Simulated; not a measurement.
# Ni2Mg2Tl, PBE with spin-orbit coupling: a self-consistent calculation at fixed positions

Program: an electronic-structure code (development build), plane waves with its own PAW datasets. The cell is a known structure type with other elements put in, then strained and with its atoms displaced. It was generated, and needn't be a real material.

## Input

Lengths are in Å, energies in eV and positions fractional. Keys for the starting density, mixing and convergence are left out.

```yaml
crystal:
  lattice:
    - [0.008287, 3.647887, -0.010158]
    - [3.643444, 0.008287, -0.002663]
    - [1.830485, 1.845704, -6.279904]
  atoms:
    - { symbol: Ni, position: [0.747161, 0.249115, 0.495416] }
    - { symbol: Ni, position: [0.253583, 0.759971, 0.492865] }
    - { symbol: Mg, position: [0.353744, 0.38036, 0.276206] }
    - { symbol: Mg, position: [0.646412, 0.646739, 0.711023] }
    - { symbol: Tl, position: [0.992757, 0.98857, 0.998843] }
kpoints:
  mp_grid: { grid: [5, 5, 3], shift: [0.5, 0.5, 0.5] }
magnetization:
  noncollinear: true
  spin_orbit: true
scf:
  occupations: { method: fermi_dirac, width: 0.0382 }
hamiltonian:
  pseudopotentials: { kind: paw_fr }
  xc: pbe
basis:
  ecutwfc: 420
```

## Result

- Free energy: -27005.5583 eV per cell, -5401.1117 eV per atom (its zero depends on the PAW datasets)
- Energy extrapolated to zero smearing: -27005.5526 eV per cell
- Valence electrons: 69
- k-points at the start of the run: 38
- Spin: spinor wavefunctions, with every site's spin moment under 0.01 μB

Electrons near each atom are the smooth valence density's integral over a sphere (radii in Å: Ni 1.38, Mg 1.40, Tl 1.40). The spheres may overlap, only waves up to 11 Å⁻¹ are summed, and the values aren't ionic charges.

| Atom | Electrons |
|---|---|
| Ni 1 | 17.88 |
| Ni 2 | 17.88 |
| Mg 3 | 9.53 |
| Mg 4 | 9.53 |
| Tl 5 | 11.29 |

Long-wave Fourier components of the smooth valence density, as its integral over the cell times exp(-iG·r), in electrons:

| h k l | d, Å | Re | Im |
|---|---|---|---|
| 0 0 1 | 6.273 | -26.3 | -1.31 |
| 1 0 1 | 3.508 | -1.52 | 0.05 |
| 0 1 1 | 3.500 | -1.67 | 1.03 |
| 1 0 0 | 3.498 | -1.72 | 0.37 |
| 0 1 0 | 3.498 | -1.08 | 1.41 |
| 0 0 2 | 3.137 | 21.9 | 1.09 |
| 1 0 2 | 2.757 | 18.0 | 1.32 |
| 0 1 2 | 2.749 | 19.1 | 0.50 |
| 0 1 -1 | 2.745 | 16.8 | -1.00 |
| 1 0 -1 | 2.741 | 19.2 | -0.29 |
| 1 1 1 | 2.584 | -6.21 | -0.04 |
| 1 -1 0 | 2.572 | -6.26 | 0.31 |
| 1 1 2 | 2.393 | 26.1 | 1.71 |
| 1 1 0 | 2.385 | 26.5 | 0.07 |

This state isn't known to be the ground state.
